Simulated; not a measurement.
# In3Sm, PBE: a self-consistent calculation at fixed positions

Program: an electronic-structure code (development build), plane waves with its own PAW datasets. The cell is a known structure type with other elements put in, then strained and with its atoms displaced. It was generated, and needn't be a real material.

## Input

Lengths are in Å, energies in eV and positions fractional. Keys for the starting density, mixing and convergence are left out.

```yaml
crystal:
  lattice:
    - [4.748304, -0.01085, -0.000982]
    - [-0.01085, 4.697754, 0.011076]
    - [-0.000982, 0.011076, 4.764471]
  atoms:
    - { symbol: In, position: [0.017109, 0.546143, 0.495434] }
    - { symbol: In, position: [0.412573, 0.978705, 0.483863] }
    - { symbol: In, position: [0.551587, 0.450132, 0.971285] }
    - { symbol: Sm, position: [0.020163, 0.990147, 0.961792] }
kpoints:
  mp_grid: { grid: [4, 4, 4], shift: [0.5, 0.5, 0.0] }
magnetization:
  spin_polarized: true
scf:
  occupations: { method: fermi_dirac }
hamiltonian:
  pseudopotentials: { kind: paw }
  xc: pbe
basis:
  ecutwfc: 420
```

## Result

- Free energy: -25039.0770 eV per cell, -6259.7692 eV per atom (its zero depends on the PAW datasets)
- Energy extrapolated to zero smearing: -25038.9295 eV per cell
- Valence electrons: 55
- k-points at the start of the run: 32
- Spin: collinear
- Total spin moment of the cell: about 6.0 μB

Electrons near each atom are the smooth valence density's integral over a sphere (radii in Å: In 1.40, Sm 1.40). The spheres may overlap, only waves up to 11 Å⁻¹ are summed, and the values aren't ionic charges. The spin moments are the program's own, from other spheres that don't overlap.

| Atom | Electrons | Spin moment, μB |
|---|---|---|
| In 1 | 11.50 | 0.01 |
| In 2 | 11.51 | 0.01 |
| In 3 | 11.43 | 0.02 |
| Sm 4 | 13.83 | 5.61 |

Long-wave Fourier components of the smooth valence density, as its integral over the cell times exp(-iG·r), in electrons:

| h k l | d, Å | Re | Im |
|---|---|---|---|
| 0 0 1 | 4.764 | 1.50 | 3.40 |
| 1 0 0 | 4.748 | 3.81 | -4.71 |
| 0 1 0 | 4.698 | 2.72 | 1.86 |
| 1 0 -1 | 3.364 | 0.96 | 5.26 |
| 1 0 1 | 3.363 | -0.31 | 7.96 |
| 0 1 1 | 3.353 | 1.82 | -5.12 |
| 1 -1 0 | 3.347 | 0.34 | -11.6 |
| 0 1 -1 | 3.337 | 0.83 | -5.66 |
| 1 1 0 | 3.332 | 3.78 | -2.74 |
| 1 -1 -1 | 2.744 | 25.3 | -5.14 |
| 1 1 1 | 2.734 | 25.9 | 4.92 |
| 1 -1 1 | 2.734 | 26.8 | 2.21 |
| 1 1 -1 | 2.727 | 26.2 | -2.73 |
| 0 0 2 | 2.382 | 23.3 | 6.74 |

This state isn't known to be the ground state. An open f shell has many self-consistent states, and a run often ends in a higher one.
